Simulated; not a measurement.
# O, r2SCAN: a self-consistent calculation at fixed positions

Program: an electronic-structure code (development build), plane waves with its own PAW datasets. The system is an isolated atom, molecule or cluster in a periodic box.

## Input

Lengths are in Å, energies in eV and positions fractional. Keys for the starting density, mixing and convergence are left out.

```yaml
crystal:
  lattice:
    - [10.762843, 0.0, 0.0]
    - [0.0, 10.418725, 0.0]
    - [0.0, 0.0, 8.547558]
  atoms:
    - { symbol: O, position: [0.917989, 0.765405, 0.785247] }
kpoints:
  mp_grid: { grid: [1, 1, 1], shift: [0.0, 0.0, 0.0] }
magnetization:
  spin_polarized: false
scf:
  occupations: { method: fermi_dirac }
  lower_state_search: "off"
hamiltonian:
  pseudopotentials: { kind: paw }
  xc: r2scan
basis:
  ecutwfc: 500
```

## Result

- Free energy: -560.6442 eV per cell, -560.6442 eV per atom (its zero depends on the PAW datasets)
- Energy extrapolated to zero smearing: -560.4532 eV per cell
- Valence electrons: 6
- k-points at the start of the run: 1
- Spin: not polarised

Electrons near each atom are the smooth valence density's integral over a sphere (radii in Å: O 0.95). The spheres may overlap, only waves up to 11 Å⁻¹ are summed, and the values aren't ionic charges.

| Atom | Electrons |
|---|---|
| O 1 | 5.02 |

Long-wave Fourier components of the smooth valence density, as its integral over the cell times exp(-iG·r), in electrons:

| h k l | d, Å | Re | Im |
|---|---|---|---|
| 1 0 0 | 10.763 | 5.06 | 2.87 |
| 0 1 0 | 10.419 | 0.56 | 5.78 |
| 0 0 1 | 8.548 | 1.26 | 5.58 |
| 1 1 0 | 7.486 | -2.29 | 5.15 |
| 1 -1 0 | 7.486 | 3.24 | -4.61 |
| 1 0 1 | 6.694 | -1.61 | 5.31 |
| 1 0 -1 | 6.694 | 3.73 | -4.11 |
| 0 1 1 | 6.608 | -5.26 | 1.73 |
| 0 1 -1 | 6.608 | 5.50 | 0.69 |
| 1 1 1 | 5.631 | -5.28 | -1.05 |
| 1 1 -1 | 5.631 | 4.32 | 3.21 |
| 1 -1 1 | 5.631 | 4.97 | 2.05 |
| 1 -1 -1 | 5.631 | -3.62 | -3.99 |
| 2 0 0 | 5.381 | 2.74 | 4.57 |

This state isn't known to be the ground state.
